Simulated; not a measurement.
# Nd2Co4, PBE +U: a self-consistent calculation at fixed positions

Program: an electronic-structure code (development build), plane waves with its own PAW datasets. The cell matches entry 1524420 of the Crystallography Open Database, at 1.027 times its volume per atom.

## Input

Lengths are in Å, energies in eV and positions fractional. Keys for the starting density, mixing and convergence are left out.

```yaml
crystal:
  lattice:
    - [0.0, 3.68307735, 3.68307735]
    - [3.68307735, 0.0, 3.68307735]
    - [3.68307735, 3.68307735, 0.0]
  atoms:
    - { symbol: Nd, position: [0.0, 0.0, 0.0], spin: 3.0 }
    - { symbol: Nd, position: [0.25, 0.25, 0.25], spin: 3.0 }
    - { symbol: Co, position: [0.625, 0.625, 0.625], spin: 3.0 }
    - { symbol: Co, position: [0.125, 0.625, 0.625], spin: 3.0 }
    - { symbol: Co, position: [0.625, 0.625, 0.125], spin: 3.0 }
    - { symbol: Co, position: [0.625, 0.125, 0.625], spin: 3.0 }
kpoints:
  mp_grid: { grid: [4, 4, 4], shift: [0.0, 0.0, 0.0] }
magnetization:
  spin_polarized: true
scf:
  occupations: { method: fermi_dirac }
hamiltonian:
  pseudopotentials: { kind: paw }
  xc: pbe
  hubbard:
    projectors: all-electron-ortho-atomic
    sites:
      - { species: Co, l: d, u_eff: 6.0 }
      - { species: Nd, l: f, u_eff: 2.09 }
basis:
  ecutwfc: 420
```

## Result

- Free energy: -35154.5355 eV per cell, -5859.0892 eV per atom (its zero depends on the PAW datasets)
- Energy extrapolated to zero smearing: -35154.4575 eV per cell
- Valence electrons: 96
- k-points at the start of the run: 36 (the crystal's symmetry wasn't imposed)
- Spin: collinear
- Total spin moment of the cell: about 0.1 μB

Electrons near each atom are the smooth valence density's integral over a sphere (radii in Å: Nd 1.40, Co 1.39). The spheres may overlap, only waves up to 11 Å⁻¹ are summed, and the values aren't ionic charges. The spin moments are the program's own, from other spheres that don't overlap.

| Atom | Electrons | Spin moment, μB |
|---|---|---|
| Nd 1 | 11.78 | -3.39 |
| Nd 2 | 11.78 | -3.39 |
| Co 3 | 16.58 | 1.87 |
| Co 4 | 16.58 | 1.87 |
| Co 5 | 16.58 | 1.87 |
| Co 6 | 16.58 | 1.87 |

Long-wave Fourier components of the smooth valence density, as its integral over the cell times exp(-iG·r), in electrons:

| h k l | d, Å | Re | Im |
|---|---|---|---|
| 0 0 1 | 4.253 | -11.2 | 11.2 |
| 0 1 0 | 4.253 | -11.2 | 11.2 |
| 1 0 0 | 4.253 | -11.2 | 11.2 |
| 1 1 1 | 4.253 | -11.2 | -11.2 |
| 0 1 -1 | 2.604 | 10.6 | 0.00 |
| 1 0 -1 | 2.604 | 10.7 | 0.00 |
| 1 1 2 | 2.604 | 10.7 | 0.00 |
| 1 2 1 | 2.604 | 10.6 | 0.00 |
| 1 -1 0 | 2.604 | 10.7 | 0.00 |
| 2 1 1 | 2.604 | 10.6 | 0.00 |
| 0 1 2 | 2.221 | 18.8 | 18.8 |
| 0 2 1 | 2.221 | 18.8 | 18.8 |
| 1 0 2 | 2.221 | 18.8 | 18.8 |
| 1 1 -1 | 2.221 | 18.8 | -18.8 |

This state isn't known to be the ground state. An open f shell has many self-consistent states, and a run often ends in a higher one.
